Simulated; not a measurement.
# Ge2Ce2Cu2, PBE: a self-consistent calculation at fixed positions

Program: an electronic-structure code (development build), plane waves with its own PAW datasets. The cell is strained, with displaced atoms. It was generated, and needn't be a real material.

## Input

Lengths are in Å, energies in eV and positions fractional. Keys for the starting density, mixing and convergence are left out.

```yaml
crystal:
  lattice:
    - [2.148664, 3.739567, -0.000966]
    - [-2.161946, 3.747235, -0.007815]
    - [0.012591, -0.009321, 7.921517]
  atoms:
    - { symbol: Ge, position: [0.346361, 0.350179, 0.23795] }
    - { symbol: Ge, position: [0.672351, 0.694786, 0.764884] }
    - { symbol: Ce, position: [0.033933, 0.93907, 0.984994] }
    - { symbol: Ce, position: [0.094413, 0.971301, 0.449908] }
    - { symbol: Cu, position: [0.274642, 0.354271, 0.758892] }
    - { symbol: Cu, position: [0.613136, 0.621266, 0.244121] }
kpoints:
  mp_grid: { grid: [5, 5, 3], shift: [0.0, 0.5, 0.5] }
magnetization:
  spin_polarized: false
scf:
  occupations: { method: fermi_dirac }
  lower_state_search: "off"
hamiltonian:
  pseudopotentials: { kind: paw }
  xc: pbe
basis:
  ecutwfc: 420
```

## Result

- Free energy: -34992.8689 eV per cell, -5832.1448 eV per atom (its zero depends on the PAW datasets)
- Energy extrapolated to zero smearing: -34992.6336 eV per cell
- Valence electrons: 90
- k-points at the start of the run: 38
- Spin: not polarised

Electrons near each atom are the smooth valence density's integral over a sphere (radii in Å: Ge 1.40, Ce 1.40, Cu 1.40). The spheres may overlap, only waves up to 11 Å⁻¹ are summed, and the values aren't ionic charges.

| Atom | Electrons |
|---|---|
| Ge 1 | 13.52 |
| Ge 2 | 13.14 |
| Ce 3 | 9.34 |
| Ce 4 | 9.39 |
| Cu 5 | 18.66 |
| Cu 6 | 19.06 |

Long-wave Fourier components of the smooth valence density, as its integral over the cell times exp(-iG·r), in electrons:

| h k l | d, Å | Re | Im |
|---|---|---|---|
| 0 0 1 | 7.921 | 4.39 | -2.23 |
| 0 0 2 | 3.961 | -42.2 | 6.31 |
| 1 1 0 | 3.743 | -8.39 | -3.53 |
| 0 1 0 | 3.741 | -19.4 | 3.31 |
| 1 0 0 | 3.730 | -14.5 | -9.57 |
| 0 1 -1 | 3.388 | -6.46 | -2.02 |
| 1 1 -1 | 3.388 | 8.82 | 19.8 |
| 1 1 1 | 3.381 | -10.5 | -13.6 |
| 0 1 1 | 3.378 | 2.94 | 4.24 |
| 1 0 1 | 3.377 | 6.11 | 10.9 |
| 1 0 -1 | 3.373 | -7.00 | -7.93 |
| 0 1 -2 | 2.725 | 34.7 | -0.71 |
| 1 1 -2 | 2.724 | 22.3 | 0.48 |
| 1 0 2 | 2.717 | 29.0 | 4.76 |

This state isn't known to be the ground state.
